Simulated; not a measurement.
# SrCoF2, PBE with spin-orbit coupling: a self-consistent calculation at fixed positions

Program: an electronic-structure code (development build), plane waves with its own PAW datasets. The cell is a known structure type with other elements put in, at an estimated volume. It was generated, and needn't be a real material.

## Input

Lengths are in Å, energies in eV and positions fractional. Keys for the starting density, mixing and convergence are left out.

```yaml
crystal:
  lattice:
    - [4.088681, 0.0, 0.0]
    - [0.0, 4.088681, 0.0]
    - [0.0, 0.0, 3.559795]
  atoms:
    - { symbol: Sr, position: [0.5, 0.5, 0.5] }
    - { symbol: Co, position: [0.0, 0.0, 0.0], spin: 3, spin_axis: [1.0, 0.0, 0.0] }
    - { symbol: F, position: [0.5, 0.0, 0.0] }
    - { symbol: F, position: [0.0, 0.5, 0.0] }
kpoints:
  mp_grid: { grid: [5, 5, 5], shift: [0.0, 0.0, 0.5] }
magnetization:
  noncollinear: true
  spin_orbit: true
scf:
  occupations: { method: fermi_dirac, width: 0.0699 }
hamiltonian:
  pseudopotentials: { kind: paw_fr }
  xc: pbe
basis:
  ecutwfc: 420
```

## Result

- Free energy: -10289.4029 eV per cell, -2572.3507 eV per atom (its zero depends on the PAW datasets)
- Energy extrapolated to zero smearing: -10289.3923 eV per cell
- Valence electrons: 41
- k-points at the start of the run: 27
- Spin: spinor wavefunctions
- Total spin moment of the cell: about (1.4, 0.0, 0.0) μB

Electrons near each atom are the smooth valence density's integral over a sphere (radii in Å: Sr 1.40, Co 1.39, F 0.96). The spheres may overlap, only waves up to 11 Å⁻¹ are summed, and the values aren't ionic charges. The spin moments are the program's own, under a smooth weight round each atom that overlaps its neighbours', so an atom can show some of a neighbour's spin and they needn't add up to the total.

| Atom | Electrons | Spin moment (x, y, z), μB |
|---|---|---|
| Sr 1 | 8.01 | -0.03, 0.00, 0.00 |
| Co 2 | 16.61 | 1.54, 0.00, 0.00 |
| F 3 | 6.72 | 0.11, 0.00, 0.00 |
| F 4 | 6.72 | 0.11, 0.00, 0.00 |

Long-wave Fourier components of the smooth valence density, as its integral over the cell times exp(-iG·r), in electrons:

| h k l | d, Å | Re | Im |
|---|---|---|---|
| 0 1 0 | 4.089 | 8.24 | 0.00 |
| 1 0 0 | 4.089 | 8.24 | 0.00 |
| 0 0 1 | 3.560 | 19.6 | 0.00 |
| 1 1 0 | 2.891 | 6.20 | 0.00 |
| 1 -1 0 | 2.891 | 6.20 | 0.00 |
| 0 1 1 | 2.685 | 15.8 | 0.00 |
| 0 1 -1 | 2.685 | 15.8 | 0.00 |
| 1 0 1 | 2.685 | 15.8 | 0.00 |
| 1 0 -1 | 2.685 | 15.8 | 0.00 |
| 1 1 1 | 2.244 | -1.38 | 0.00 |
| 1 1 -1 | 2.244 | -1.38 | 0.00 |
| 1 -1 1 | 2.244 | -1.38 | 0.00 |
| 1 -1 -1 | 2.244 | -1.38 | 0.00 |
| 0 2 0 | 2.044 | 20.4 | 0.00 |

This state isn't known to be the ground state.
